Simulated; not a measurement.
# Co8B4, PBE: a self-consistent calculation at fixed positions

Program: an electronic-structure code (development build), plane waves with its own PAW datasets. The cell is a known structure type with other elements put in, then strained and with its atoms displaced. It was generated, and needn't be a real material.

## Input

Lengths are in Å, energies in eV and positions fractional. Keys for the starting density, mixing and convergence are left out.

```yaml
crystal:
  lattice:
    - [0.025054, 2.924099, -0.04965]
    - [4.697008, -1.420856, -0.000115]
    - [1.651531, 0.156194, -8.345604]
  atoms:
    - { symbol: Co, position: [0.202446, 0.432942, 0.754704] }
    - { symbol: Co, position: [0.84644, 0.576088, 0.256192] }
    - { symbol: Co, position: [0.516724, 0.98878, 0.73021] }
    - { symbol: Co, position: [0.50409, 0.010209, 0.300793] }
    - { symbol: Co, position: [0.668246, 0.292707, 0.004864] }
    - { symbol: Co, position: [0.354413, 0.717311, 8.7e-05] }
    - { symbol: Co, position: [0.164835, 0.273895, 0.468995] }
    - { symbol: Co, position: [0.84926, 0.712332, 0.526379] }
    - { symbol: B, position: [0.145473, 0.28068, 0.199756] }
    - { symbol: B, position: [0.773715, 0.699275, 0.7956] }
    - { symbol: B, position: [0.968436, 0.041497, 0.918838] }
    - { symbol: B, position: [0.001441, 0.987252, 0.124839] }
kpoints:
  mp_grid: { grid: [6, 4, 2], shift: [0.0, 0.5, 0.5] }
magnetization:
  spin_polarized: false
scf:
  occupations: { method: fermi_dirac }
  lower_state_search: "off"
hamiltonian:
  pseudopotentials: { kind: paw }
  xc: pbe
basis:
  ecutwfc: 420
```

## Result

- Free energy: -41632.4085 eV per cell, -3469.3674 eV per atom (its zero depends on the PAW datasets)
- Energy extrapolated to zero smearing: -41632.0602 eV per cell
- Valence electrons: 148
- k-points at the start of the run: 24
- Spin: not polarised

Electrons near each atom are the smooth valence density's integral over a sphere (radii in Å: Co 1.39, B 1.15). The spheres may overlap, only waves up to 11 Å⁻¹ are summed, and the values aren't ionic charges.

| Atom | Electrons |
|---|---|
| Co 1 | 17.30 |
| Co 2 | 17.17 |
| Co 3 | 17.25 |
| Co 4 | 17.37 |
| Co 5 | 17.49 |
| Co 6 | 17.30 |
| Co 7 | 16.64 |
| Co 8 | 16.65 |
| B 9 | 3.42 |
| B 10 | 3.41 |
| B 11 | 3.35 |
| B 12 | 3.51 |

Long-wave Fourier components of the smooth valence density, as the integral over the cell of the density times exp(-iG·r), in electrons:

| h k l | d, Å | Re | Im |
|---|---|---|---|
| 0 0 1 | 8.333 | -0.88 | -0.83 |
| 0 1 0 | 4.615 | -6.62 | 0.38 |
| 0 1 1 | 4.428 | -2.94 | -0.84 |
| 0 0 2 | 4.167 | -0.85 | 6.50 |
| 0 1 -1 | 3.735 | -6.59 | 0.17 |
| 0 1 2 | 3.453 | -1.40 | 2.25 |
| 0 1 -2 | 2.826 | -15.9 | -3.65 |
| 1 0 0 | 2.795 | -10.5 | 0.85 |
| 1 -1 0 | 2.778 | -19.1 | 1.73 |
| 0 0 3 | 2.778 | 15.3 | -6.10 |
| 1 0 1 | 2.727 | -3.98 | -3.73 |
| 1 -1 -1 | 2.658 | -2.85 | 1.03 |
| 0 1 3 | 2.622 | -8.39 | -2.85 |
| 1 -1 1 | 2.614 | -47.0 | 5.61 |

This state isn't known to be the ground state. Spin polarisation was switched off, and a magnetic state may lie much lower.
